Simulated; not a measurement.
# IrCl2, r2SCAN with spin-orbit coupling: a self-consistent calculation at fixed positions

Program: an electronic-structure code (development build), plane waves with its own PAW datasets. The cell is a known structure type with other elements put in, at an estimated volume. It was generated, and needn't be a real material.

## Input

Lengths are in Å, energies in eV and positions fractional. Keys for the starting density, mixing and convergence are left out.

```yaml
crystal:
  lattice:
    - [3.557888, 0.0, 0.0]
    - [-1.778944, 3.081225, 0.0]
    - [0.0, -2.054147, 5.924706]
  atoms:
    - { symbol: Ir, position: [0.0, 0.0, 0.0], spin: 1, spin_axis: [0.0, -0.32758, 0.94482] }
    - { symbol: Cl, position: [0.2551, 0.5102, 0.7653] }
    - { symbol: Cl, position: [0.7449, 0.4898, 0.2347] }
kpoints:
  mp_grid: { grid: [6, 6, 3], shift: [0.0, 0.5, 0.0] }
magnetization:
  noncollinear: true
  spin_orbit: true
scf:
  occupations: { method: fermi_dirac }
hamiltonian:
  pseudopotentials: { kind: paw_fr }
  xc: r2scan
basis:
  ecutwfc: 500
```

## Result

- Free energy: -14090.4062 eV per cell, -4696.8021 eV per atom (its zero depends on the PAW datasets)
- Energy extrapolated to zero smearing: -14090.3674 eV per cell
- Valence electrons: 31
- k-points at the start of the run: 33
- Spin: spinor wavefunctions
- Total spin moment of the cell: about (0.0, -0.3, 0.9) μB

Electrons near each atom are the smooth valence density's integral over a sphere (radii in Å: Ir 1.40, Cl 1.28). The spheres may overlap, only waves up to 11 Å⁻¹ are summed, and the values aren't ionic charges. The spin moments are the program's own, under a smooth weight round each atom that overlaps its neighbours', so an atom can show some of a neighbour's spin and they needn't add up to the total.

| Atom | Electrons | Spin moment (x, y, z), μB |
|---|---|---|
| Ir 1 | 15.81 | 0.00, -0.20, 0.57 |
| Cl 2 | 6.28 | 0.00, -0.04, 0.11 |
| Cl 3 | 6.28 | 0.00, -0.04, 0.11 |

Long-wave Fourier components of the smooth valence density, as its integral over the cell times exp(-iG·r), in electrons:

| h k l | d, Å | Re | Im |
|---|---|---|---|
| 0 0 1 | 5.925 | 15.7 | 0.00 |
| 0 1 -1 | 3.036 | 9.83 | 0.00 |
| 1 0 0 | 3.036 | 9.83 | 0.00 |
| 1 -1 0 | 3.036 | 9.83 | 0.00 |
| 0 0 2 | 2.962 | 3.23 | 0.00 |
| 0 1 0 | 2.911 | 3.07 | 0.00 |
| 1 0 -1 | 2.911 | 3.07 | 0.00 |
| 1 -1 1 | 2.911 | 3.07 | 0.00 |
| 0 1 -2 | 2.532 | 13.4 | 0.00 |
| 1 0 1 | 2.532 | 13.4 | 0.00 |
| 1 -1 -1 | 2.532 | 13.4 | 0.00 |
| 0 1 1 | 2.328 | 6.68 | 0.00 |
| 1 0 -2 | 2.328 | 6.68 | 0.00 |
| 1 -1 2 | 2.328 | 6.68 | 0.00 |

This state isn't known to be the ground state.
